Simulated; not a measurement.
# YbP2Ni2, r2SCAN +U: a self-consistent calculation at fixed positions

Program: an electronic-structure code (development build), plane waves with its own PAW datasets. The cell is strained, with displaced atoms. It was generated, and needn't be a real material.

## Input

Lengths are in Å, energies in eV and positions fractional. Keys for the starting density, mixing and convergence are left out.

```yaml
crystal:
  lattice:
    - [-0.013917, 3.809468, -0.006173]
    - [3.84882, -0.013917, 0.0267]
    - [1.884976, 1.905284, -4.681264]
  atoms:
    - { symbol: Yb, position: [0.054405, 0.011265, 0.992875] }
    - { symbol: P, position: [0.339034, 0.398651, 0.229779] }
    - { symbol: P, position: [0.660067, 0.634844, 0.736776] }
    - { symbol: Ni, position: [0.722695, 0.224534, 0.497366] }
    - { symbol: Ni, position: [0.234419, 0.763155, 0.453539] }
kpoints:
  mp_grid: { grid: [5, 5, 4], shift: [0.0, 0.0, 0.0] }
magnetization:
  spin_polarized: false
scf:
  occupations: { method: fermi_dirac }
hamiltonian:
  pseudopotentials: { kind: paw }
  xc: r2scan
  hubbard:
    projectors: all-electron-ortho-atomic
    sites: [{ species: P, l: p, u_eff: 7.38 }]
basis:
  ecutwfc: 500
```

## Result

- Free energy: -27009.2070 eV per cell, -5401.8414 eV per atom (its zero depends on the PAW datasets)
- Energy extrapolated to zero smearing: -27009.1324 eV per cell
- Valence electrons: 70
- k-points at the start of the run: 51
- Spin: not polarised

Electrons near each atom are the smooth valence density's integral over a sphere (radii in Å: Yb 1.40, P 1.39, Ni 1.38). The spheres may overlap, only waves up to 11 Å⁻¹ are summed, and the values aren't ionic charges.

| Atom | Electrons |
|---|---|
| Yb 1 | 22.17 |
| P 2 | 5.34 |
| P 3 | 5.27 |
| Ni 4 | 18.25 |
| Ni 5 | 18.37 |

Eigenvalues of the Hubbard occupation matrices (for one spin):

- P 2 3p: 0.53 0.70 0.71
- P 3 3p: 0.53 0.71 0.71

Long-wave Fourier components of the smooth valence density, as the integral over the cell of the density times exp(-iG·r), in electrons:

| h k l | d, Å | Re | Im |
|---|---|---|---|
| 0 0 1 | 4.691 | -11.0 | -3.94 |
| 0 1 0 | 3.578 | 17.9 | -0.75 |
| 0 1 1 | 3.543 | 15.0 | -0.39 |
| 1 0 1 | 3.533 | 10.1 | -6.61 |
| 1 0 0 | 3.526 | 13.2 | -6.21 |
| 1 -1 0 | 2.717 | -8.20 | -6.32 |
| 1 1 1 | 2.698 | -7.46 | -13.9 |
| 0 1 -1 | 2.444 | 9.30 | -1.22 |
| 1 0 2 | 2.421 | 19.9 | -0.85 |
| 1 0 -1 | 2.413 | 19.0 | -5.58 |
| 0 1 2 | 2.411 | 12.0 | -0.87 |
| 1 -1 1 | 2.364 | 36.5 | 2.74 |
| 1 1 0 | 2.346 | 35.4 | -1.41 |
| 0 0 2 | 2.346 | 33.5 | 7.74 |

This state isn't known to be the ground state. Spin polarisation was switched off, and a magnetic state may lie much lower.
